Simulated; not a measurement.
# PtZnRhHg2, PBE: a self-consistent calculation at fixed positions

Program: an electronic-structure code (development build), plane waves with its own PAW datasets. The cell is a stack of two films. It was generated, and needn't be a real material.

## Input

Lengths are in Å, energies in eV and positions fractional. Keys for the starting density, mixing and convergence are left out.

```yaml
crystal:
  lattice:
    - [2.868083, -0.001737, -0.000536]
    - [-0.002388, 3.950854, -0.010427]
    - [-0.001505, -0.021295, 8.084642]
  atoms:
    - { symbol: Pt, position: [0.290151, 0.460985, 0.222876] }
    - { symbol: Zn, position: [0.786987, 0.968069, 0.079982] }
    - { symbol: Rh, position: [0.270486, 0.672934, 0.778277] }
    - { symbol: Hg, position: [0.722341, 0.665165, 0.460139] }
    - { symbol: Hg, position: [0.784638, 0.179176, 0.777627] }
kpoints:
  mp_grid: { grid: [6, 5, 3], shift: [0.5, 0.0, 0.0] }
magnetization:
  spin_polarized: false
scf:
  occupations: { method: fermi_dirac }
  lower_state_search: "off"
hamiltonian:
  pseudopotentials: { kind: paw }
  xc: pbe
basis:
  ecutwfc: 420
```

## Result

- Free energy: -49869.5607 eV per cell, -9973.9121 eV per atom (its zero depends on the PAW datasets)
- Energy extrapolated to zero smearing: -49869.5361 eV per cell
- Valence electrons: 87
- k-points at the start of the run: 45
- Spin: not polarised

Electrons near each atom are the smooth valence density's integral over a sphere (radii in Å: Pt 1.40, Zn 1.40, Rh 1.40, Hg 1.40). The spheres may overlap, only waves up to 11 Å⁻¹ are summed, and the values aren't ionic charges.

| Atom | Electrons |
|---|---|
| Pt 1 | 17.08 |
| Zn 2 | 11.24 |
| Rh 3 | 16.67 |
| Hg 4 | 18.80 |
| Hg 5 | 19.19 |

Long-wave Fourier components of the smooth valence density, as its integral over the cell times exp(-iG·r), in electrons:

| h k l | d, Å | Re | Im |
|---|---|---|---|
| 0 0 1 | 8.085 | 0.75 | 7.41 |
| 0 0 2 | 4.042 | -20.8 | 4.33 |
| 0 1 0 | 3.951 | -10.8 | 9.50 |
| 0 1 -1 | 3.557 | 9.95 | -20.8 |
| 0 1 1 | 3.542 | 15.6 | -1.22 |
| 1 0 0 | 2.868 | -1.53 | 11.2 |
| 0 1 -2 | 2.833 | 11.8 | 20.0 |
| 0 1 2 | 2.818 | 4.13 | 7.51 |
| 1 0 -1 | 2.703 | 7.49 | -8.63 |
| 1 0 1 | 2.703 | -0.92 | -2.24 |
| 0 0 3 | 2.695 | -23.1 | -25.3 |
| 1 0 -2 | 2.340 | 2.05 | 19.6 |
| 1 0 2 | 2.339 | -1.28 | 17.2 |
| 1 -1 0 | 2.322 | 1.55 | 20.8 |

This state isn't known to be the ground state.
